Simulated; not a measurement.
# Sn4Hg4La2, PBE: a self-consistent calculation at fixed positions

Program: an electronic-structure code (development build), plane waves with its own PAW datasets. The cell is a crystal's, with a point defect. It was generated, and needn't be a real material.

## Input

Lengths are in Å, energies in eV and positions fractional. Keys for the starting density, mixing and convergence are left out.

```yaml
crystal:
  lattice:
    - [4.882604, 0.016195, -0.002874]
    - [0.016195, 4.898775, 0.005154]
    - [-0.006766, 0.012133, 11.590969]
  atoms:
    - { symbol: Sn, position: [0.006826, 0.504045, 0.895772] }
    - { symbol: Sn, position: [0.505255, 0.986873, 0.137777] }
    - { symbol: Hg, position: [0.0786, 0.487981, 0.630609] }
    - { symbol: Hg, position: [0.422117, 0.031355, 0.372501] }
    - { symbol: La, position: [0.968452, 0.473809, 0.230408] }
    - { symbol: La, position: [0.522162, 0.970384, 0.778485] }
    - { symbol: Hg, position: [0.020552, 0.055516, 0.495578] }
    - { symbol: Sn, position: [0.508513, 0.464992, 0.502015] }
    - { symbol: Hg, position: [0.969327, 0.950374, 0.010442] }
    - { symbol: Sn, position: [0.481302, 0.492772, 0.007369] }
kpoints:
  mp_grid: { grid: [4, 4, 2], shift: [0.5, 0.5, 0.5] }
magnetization:
  spin_polarized: false
scf:
  occupations: { method: fermi_dirac }
  lower_state_search: "off"
hamiltonian:
  pseudopotentials: { kind: paw }
  xc: pbe
basis:
  ecutwfc: 420
```

## Result

- Free energy: -91850.6230 eV per cell, -9185.0623 eV per atom (its zero depends on the PAW datasets)
- Energy extrapolated to zero smearing: -91850.5207 eV per cell
- Valence electrons: 158
- k-points at the start of the run: 16
- Spin: not polarised

Electrons near each atom are the smooth valence density's integral over a sphere (radii in Å: Sn 1.40, Hg 1.40, La 1.40). The spheres may overlap, only waves up to 11 Å⁻¹ are summed, and the values aren't ionic charges.

| Atom | Electrons |
|---|---|
| Sn 1 | 12.44 |
| Sn 2 | 12.39 |
| Hg 3 | 18.71 |
| Hg 4 | 18.84 |
| La 5 | 8.13 |
| La 6 | 8.10 |
| Hg 7 | 18.76 |
| Sn 8 | 12.30 |
| Hg 9 | 18.80 |
| Sn 10 | 12.43 |

Long-wave Fourier components of the smooth valence density, as its integral over the cell times exp(-iG·r), in electrons:

| h k l | d, Å | Re | Im |
|---|---|---|---|
| 0 0 1 | 11.591 | -4.31 | -4.12 |
| 0 0 2 | 5.795 | 42.5 | -2.09 |
| 0 1 0 | 4.899 | 9.02 | -6.60 |
| 1 0 0 | 4.883 | 10.5 | -13.0 |
| 0 1 1 | 4.516 | -4.38 | -9.80 |
| 0 1 -1 | 4.509 | 1.61 | 41.9 |
| 1 0 -1 | 4.502 | 0.07 | -7.34 |
| 1 0 1 | 4.498 | 2.42 | 35.1 |
| 0 0 3 | 3.864 | 5.13 | -1.37 |
| 0 1 2 | 3.745 | 7.76 | 10.3 |
| 0 1 -2 | 3.737 | 2.78 | -16.3 |
| 1 0 -2 | 3.736 | 11.9 | 9.18 |
| 1 0 2 | 3.732 | 13.9 | -10.9 |
| 1 1 0 | 3.470 | -11.1 | 3.13 |

This state isn't known to be the ground state.
